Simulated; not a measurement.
# Sc2Al2O2C2, a composed functional: a self-consistent calculation at fixed positions

Program: an electronic-structure code (development build), plane waves with its own PAW datasets. The cell is disordered. It was generated, and needn't be a real material.

## Input

Lengths are in Å, energies in eV and positions fractional. Keys for the starting density, mixing and convergence are left out.

```yaml
crystal:
  lattice:
    - [4.06168, 0.197938, -0.942286]
    - [-0.436764, 5.515504, 0.431112]
    - [-0.274493, 0.289199, 4.329943]
  atoms:
    - { symbol: Sc, position: [0.188614, 0.360929, 0.493821] }
    - { symbol: Sc, position: [0.375385, 0.866971, 0.308284] }
    - { symbol: Al, position: [0.616717, 0.275516, 0.074456] }
    - { symbol: Al, position: [0.800385, 0.966889, 0.836732] }
    - { symbol: O, position: [0.854766, 0.740905, 0.253813] }
    - { symbol: O, position: [0.859112, 0.470946, 0.792705] }
    - { symbol: C, position: [0.541803, 0.653354, 0.938938] }
    - { symbol: C, position: [0.11446, 0.228904, 0.002218] }
kpoints:
  mp_grid: { grid: [5, 4, 4], shift: [0.5, 0.0, 0.0] }
magnetization:
  spin_polarized: false
scf:
  occupations: { method: fermi_dirac }
  lower_state_search: "off"
hamiltonian:
  pseudopotentials: { kind: paw }
  xc: { exchange: r2scan, correlation: pbe }
basis:
  ecutwfc: 500
```

## Result

- Free energy: -6997.2775 eV per cell, -874.6597 eV per atom (its zero depends on the PAW datasets)
- Energy extrapolated to zero smearing: -6997.2351 eV per cell
- Valence electrons: 48
- k-points at the start of the run: 42
- Spin: not polarised

Electrons near each atom are the smooth valence density's integral over a sphere (radii in Å: Sc 1.40, Al 1.40, O 0.95, C 1.06). The spheres may overlap, only waves up to 11 Å⁻¹ are summed, and the values aren't ionic charges.

| Atom | Electrons |
|---|---|
| Sc 1 | 9.70 |
| Sc 2 | 9.82 |
| Al 3 | 3.00 |
| Al 4 | 2.83 |
| O 5 | 5.73 |
| O 6 | 5.64 |
| C 7 | 3.67 |
| C 8 | 3.97 |

Long-wave Fourier components of the smooth valence density, as its integral over the cell times exp(-iG·r), in electrons:

| h k l | d, Å | Re | Im |
|---|---|---|---|
| 0 1 0 | 5.488 | -5.30 | 2.09 |
| 0 0 1 | 4.129 | -1.78 | -6.21 |
| 1 0 0 | 4.003 | 2.43 | -4.00 |
| 0 1 1 | 3.549 | 9.78 | -6.57 |
| 1 0 -1 | 3.386 | 4.29 | 4.61 |
| 1 -1 0 | 3.242 | 0.06 | 3.69 |
| 1 1 0 | 3.226 | -12.1 | -9.36 |
| 0 1 -1 | 3.096 | -7.67 | 9.82 |
| 1 -1 -1 | 3.050 | 2.53 | -3.68 |
| 0 2 0 | 2.744 | -4.75 | 9.99 |
| 1 1 -1 | 2.738 | 3.82 | -5.51 |
| 1 0 1 | 2.541 | -4.37 | 8.74 |
| 0 2 1 | 2.450 | 3.87 | -0.95 |
| 1 1 1 | 2.383 | 5.37 | -2.03 |

This state isn't known to be the ground state.
